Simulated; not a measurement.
# SO2H2, a composed functional: a self-consistent calculation at fixed positions

Program: an electronic-structure code (development build), plane waves with its own PAW datasets. The system is an isolated atom, molecule or cluster in a periodic box.

## Input

Lengths are in Å, energies in eV and positions fractional. Keys for the starting density, mixing and convergence are left out.

```yaml
crystal:
  lattice:
    - [10.409209, 0.0, 0.0]
    - [0.0, 11.811556, 0.0]
    - [0.0, 0.0, 10.990555]
  atoms:
    - { symbol: S, position: [0.561688108, 0.415881885, 0.55832925] }
    - { symbol: O, position: [0.529767879, 0.559101326, 0.568352228] }
    - { symbol: O, position: [0.447890054, 0.584199083, 0.486252502] }
    - { symbol: H, position: [0.438311892, 0.386272576, 0.584872646] }
    - { symbol: H, position: [0.485782257, 0.613727424, 0.415127354] }
kpoints:
  mp_grid: { grid: [1, 1, 1], shift: [0.0, 0.0, 0.0] }
magnetization:
  spin_polarized: false
scf:
  occupations: { method: fermi_dirac, width: 0.0215 }
  lower_state_search: "off"
hamiltonian:
  pseudopotentials: { kind: paw }
  xc: { exchange: r2scan, correlation: pbesol }
basis:
  ecutwfc: 500
```

## Result

- Free energy: -2075.0085 eV per cell, -415.0017 eV per atom (its zero depends on the PAW datasets)
- Energy extrapolated to zero smearing: -2075.0085 eV per cell
- Valence electrons: 20
- k-points at the start of the run: 1
- Spin: not polarised

Electrons near each atom are the smooth valence density's integral over a sphere (radii in Å: S 1.32, O 0.95, H 0.66). The spheres may overlap, only waves up to 11 Å⁻¹ are summed, and the values aren't ionic charges.

| Atom | Electrons |
|---|---|
| S 1 | 5.71 |
| O 2 | 6.05 |
| O 3 | 6.21 |
| H 4 | 0.76 |
| H 5 | 1.13 |

Long-wave Fourier components of the smooth valence density, as its integral over the cell times exp(-iG·r), in electrons:

| h k l | d, Å | Re | Im |
|---|---|---|---|
| 0 1 0 | 11.812 | -16.9 | 2.22 |
| 0 0 1 | 10.991 | -18.0 | 4.06 |
| 1 0 0 | 10.409 | -18.2 | 0.89 |
| 0 1 1 | 8.046 | 16.1 | -5.81 |
| 0 1 -1 | 8.046 | 14.5 | 1.23 |
| 1 1 0 | 7.809 | 16.9 | -3.11 |
| 1 -1 0 | 7.809 | 14.0 | 1.50 |
| 1 0 1 | 7.558 | 15.2 | -4.26 |
| 1 0 -1 | 7.558 | 17.7 | 3.08 |
| 1 1 1 | 6.366 | -14.9 | 6.06 |
| 1 1 -1 | 6.366 | -15.7 | -0.32 |
| 1 -1 1 | 6.366 | -10.9 | 1.42 |
| 1 -1 -1 | 6.366 | -14.3 | -4.98 |
| 0 2 0 | 5.906 | 9.41 | -4.24 |

This state isn't known to be the ground state.
